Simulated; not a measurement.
# Si2Ni2Ce, PBEsol: a self-consistent calculation at fixed positions

Program: an electronic-structure code (development build), plane waves with its own PAW datasets. The cell is strained, with displaced atoms. It was generated, and needn't be a real material.

## Input

Lengths are in Å, energies in eV and positions fractional. Keys for the starting density, mixing and convergence are left out.

```yaml
crystal:
  lattice:
    - [-0.016127, 3.932768, 0.003929]
    - [3.944094, -0.016127, 0.014743]
    - [1.946482, 1.953656, -4.59526]
  atoms:
    - { symbol: Si, position: [0.39211, 0.3597, 0.237686] }
    - { symbol: Si, position: [0.64266, 0.63569, 0.728514] }
    - { symbol: Ni, position: [0.717398, 0.26443, 0.491379] }
    - { symbol: Ni, position: [0.273109, 0.753942, 0.491487] }
    - { symbol: Ce, position: [0.004279, 0.002827, 0.992577] }
kpoints:
  mp_grid: { grid: [5, 5, 4], shift: [0.5, 0.0, 0.0] }
magnetization:
  spin_polarized: false
scf:
  occupations: { method: fermi_dirac }
  lower_state_search: "off"
hamiltonian:
  pseudopotentials: { kind: paw }
  xc: pbesol
basis:
  ecutwfc: 420
```

## Result

- Free energy: -19341.7446 eV per cell, -3868.3489 eV per atom (its zero depends on the PAW datasets)
- Energy extrapolated to zero smearing: -19341.6617 eV per cell
- Valence electrons: 56
- k-points at the start of the run: 51
- Spin: not polarised

Electrons near each atom are the smooth valence density's integral over a sphere (radii in Å: Si 1.40, Ni 1.38, Ce 1.40). The spheres may overlap, only waves up to 11 Å⁻¹ are summed, and the values aren't ionic charges.

| Atom | Electrons |
|---|---|
| Si 1 | 4.01 |
| Si 2 | 4.02 |
| Ni 3 | 18.28 |
| Ni 4 | 18.26 |
| Ce 5 | 9.48 |

Long-wave Fourier components of the smooth valence density, as its integral over the cell times exp(-iG·r), in electrons:

| h k l | d, Å | Re | Im |
|---|---|---|---|
| 0 0 1 | 4.604 | -24.0 | -1.35 |
| 0 1 0 | 3.635 | 2.88 | -0.09 |
| 1 0 0 | 3.619 | -1.52 | -0.05 |
| 0 1 1 | 3.616 | 4.48 | -0.15 |
| 1 0 1 | 3.614 | 8.86 | 0.57 |
| 1 -1 0 | 2.796 | -20.0 | -2.55 |
| 1 1 1 | 2.773 | -20.4 | -0.65 |
| 0 1 -1 | 2.431 | 4.41 | -0.33 |
| 1 0 -1 | 2.422 | 7.68 | -0.46 |
| 1 0 2 | 2.417 | -0.69 | -0.33 |
| 0 1 2 | 2.414 | 2.63 | 0.32 |
| 1 -1 1 | 2.394 | 25.8 | 3.43 |
| 1 -1 -1 | 2.386 | 26.1 | 0.65 |
| 1 1 0 | 2.383 | 26.2 | -0.77 |

This state isn't known to be the ground state.
